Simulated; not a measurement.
# LaBi2O4IZn, PBE: a self-consistent calculation at fixed positions

Program: an electronic-structure code (development build), plane waves with its own PAW datasets. The cell is a crystal's, with a point defect. It was generated, and needn't be a real material.

## Input

Lengths are in Å, energies in eV and positions fractional. Keys for the starting density, mixing and convergence are left out.

```yaml
crystal:
  lattice:
    - [4.253453, -0.00048, -0.000376]
    - [-0.00048, 4.21826, 0.031913]
    - [-0.000907, 0.077018, 10.304753]
  atoms:
    - { symbol: La, position: [0.004062, 0.051976, 0.002194] }
    - { symbol: Bi, position: [0.455471, 0.464051, 0.753391] }
    - { symbol: Bi, position: [0.532491, 0.522636, 0.279716] }
    - { symbol: O, position: [0.528257, 0.941187, 0.864801] }
    - { symbol: O, position: [0.009938, 0.569892, 0.853036] }
    - { symbol: O, position: [0.472472, 0.972844, 0.127935] }
    - { symbol: O, position: [0.016019, 0.461309, 0.147936] }
    - { symbol: I, position: [0.990273, 0.018738, 0.516544] }
    - { symbol: Zn, position: [0.497495, 0.303768, 0.510617] }
kpoints:
  mp_grid: { grid: [4, 4, 2], shift: [0.5, 0.0, 0.5] }
magnetization:
  spin_polarized: false
scf:
  occupations: { method: fermi_dirac }
  lower_state_search: "off"
hamiltonian:
  pseudopotentials: { kind: paw }
  xc: pbe
basis:
  ecutwfc: 420
```

## Result

- Free energy: -44144.5302 eV per cell, -4904.9478 eV per atom (its zero depends on the PAW datasets)
- Energy extrapolated to zero smearing: -44144.4806 eV per cell
- Valence electrons: 94
- k-points at the start of the run: 16
- Spin: not polarised

Electrons near each atom are the smooth valence density's integral over a sphere (radii in Å: La 1.40, Bi 1.40, O 0.95, I 1.40, Zn 1.40). The spheres may overlap, only waves up to 11 Å⁻¹ are summed, and the values aren't ionic charges.

| Atom | Electrons |
|---|---|
| La 1 | 8.20 |
| Bi 2 | 12.71 |
| Bi 3 | 12.59 |
| O 4 | 5.54 |
| O 5 | 5.56 |
| O 6 | 5.51 |
| O 7 | 5.53 |
| I 8 | 15.23 |
| Zn 9 | 11.71 |

Long-wave Fourier components of the smooth valence density, as its integral over the cell times exp(-iG·r), in electrons:

| h k l | d, Å | Re | Im |
|---|---|---|---|
| 0 0 1 | 10.304 | -4.78 | 2.68 |
| 0 0 2 | 5.152 | 5.03 | 0.15 |
| 1 0 0 | 4.253 | -10.8 | -1.13 |
| 0 1 0 | 4.218 | -4.76 | -9.80 |
| 1 0 -1 | 3.932 | 1.12 | -2.11 |
| 1 0 1 | 3.931 | 7.32 | -1.29 |
| 0 1 1 | 3.924 | 0.04 | 11.8 |
| 0 1 -1 | 3.883 | -1.47 | 9.47 |
| 0 0 3 | 3.435 | -27.3 | 3.20 |
| 0 1 2 | 3.288 | 24.3 | -16.0 |
| 1 0 -2 | 3.280 | 22.8 | 5.74 |
| 1 0 2 | 3.280 | 18.4 | -3.26 |
| 0 1 -2 | 3.240 | 35.2 | -5.23 |
| 1 -1 0 | 2.995 | 15.6 | -2.75 |

This state isn't known to be the ground state.
